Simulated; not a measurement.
# Sn8Au2, a composed functional: a self-consistent calculation at fixed positions

Program: an electronic-structure code (development build), plane waves with its own PAW datasets. The cell is strained, with displaced atoms. It was generated, and needn't be a real material.

## Input

Lengths are in Å, energies in eV and positions fractional. Keys for the starting density, mixing and convergence are left out.

```yaml
crystal:
  lattice:
    - [-6.511602, -0.014979, -0.046177]
    - [-0.014988, -6.457494, 0.154918]
    - [0.048997, 3.08959, 6.04535]
  atoms:
    - { symbol: Sn, position: [0.848391, 0.729792, 0.220262] }
    - { symbol: Sn, position: [0.144715, 0.448385, 0.220524] }
    - { symbol: Sn, position: [0.669554, 0.294004, 0.217521] }
    - { symbol: Sn, position: [0.376736, 0.961092, 0.266659] }
    - { symbol: Au, position: [0.024241, 0.98453, 0.056683] }
    - { symbol: Au, position: [0.479299, 0.523776, 0.0198] }
    - { symbol: Sn, position: [0.714192, 0.715811, 0.737819] }
    - { symbol: Sn, position: [0.291535, 0.00034, 0.707899] }
    - { symbol: Sn, position: [0.855068, 0.216121, 0.726637] }
    - { symbol: Sn, position: [0.169136, 0.550809, 0.768985] }
kpoints:
  mp_grid: { grid: [3, 3, 3], shift: [0.5, 0.0, 0.5] }
magnetization:
  spin_polarized: false
scf:
  occupations: { method: methfessel_paxton, width: 0.1361 }
  lower_state_search: "off"
hamiltonian:
  pseudopotentials: { kind: paw }
  xc: { exchange: b88, correlation: lyp }
basis:
  ecutwfc: 420
```

## Result

- Free energy: -74674.4892 eV per cell, -7467.4489 eV per atom (its zero depends on the PAW datasets)
- Energy extrapolated to zero smearing: -74674.4899 eV per cell
- Valence electrons: 150
- k-points at the start of the run: 14
- Spin: not polarised

Electrons near each atom are the smooth valence density's integral over a sphere (radii in Å: Sn 1.40, Au 1.40). The spheres may overlap, only waves up to 11 Å⁻¹ are summed, and the values aren't ionic charges.

| Atom | Electrons |
|---|---|
| Sn 1 | 12.40 |
| Sn 2 | 12.34 |
| Sn 3 | 12.27 |
| Sn 4 | 12.31 |
| Au 5 | 18.03 |
| Au 6 | 18.06 |
| Sn 7 | 12.16 |
| Sn 8 | 12.18 |
| Sn 9 | 12.18 |
| Sn 10 | 12.31 |

Long-wave Fourier components of the smooth valence density, as its integral over the cell times exp(-iG·r), in electrons:

| h k l | d, Å | Re | Im |
|---|---|---|---|
| 1 0 0 | 6.511 | 7.39 | -3.25 |
| 0 0 1 | 6.117 | 33.5 | -7.88 |
| 0 1 0 | 5.821 | -3.75 | 7.16 |
| 0 1 -1 | 5.600 | -6.14 | 3.34 |
| 1 0 -1 | 4.490 | 0.33 | -5.14 |
| 1 0 1 | 4.427 | 3.20 | 1.47 |
| 1 -1 0 | 4.344 | 9.87 | -4.34 |
| 1 1 0 | 4.335 | 11.8 | -5.71 |
| 1 1 -1 | 4.269 | 15.6 | 5.75 |
| 1 -1 1 | 4.223 | 12.0 | 1.25 |
| 0 1 1 | 3.522 | -10.1 | 3.77 |
| 0 1 -2 | 3.377 | 2.92 | 5.76 |
| 2 0 0 | 3.256 | -7.43 | 2.17 |
| 0 2 -1 | 3.226 | -3.14 | 4.92 |

This state isn't known to be the ground state.
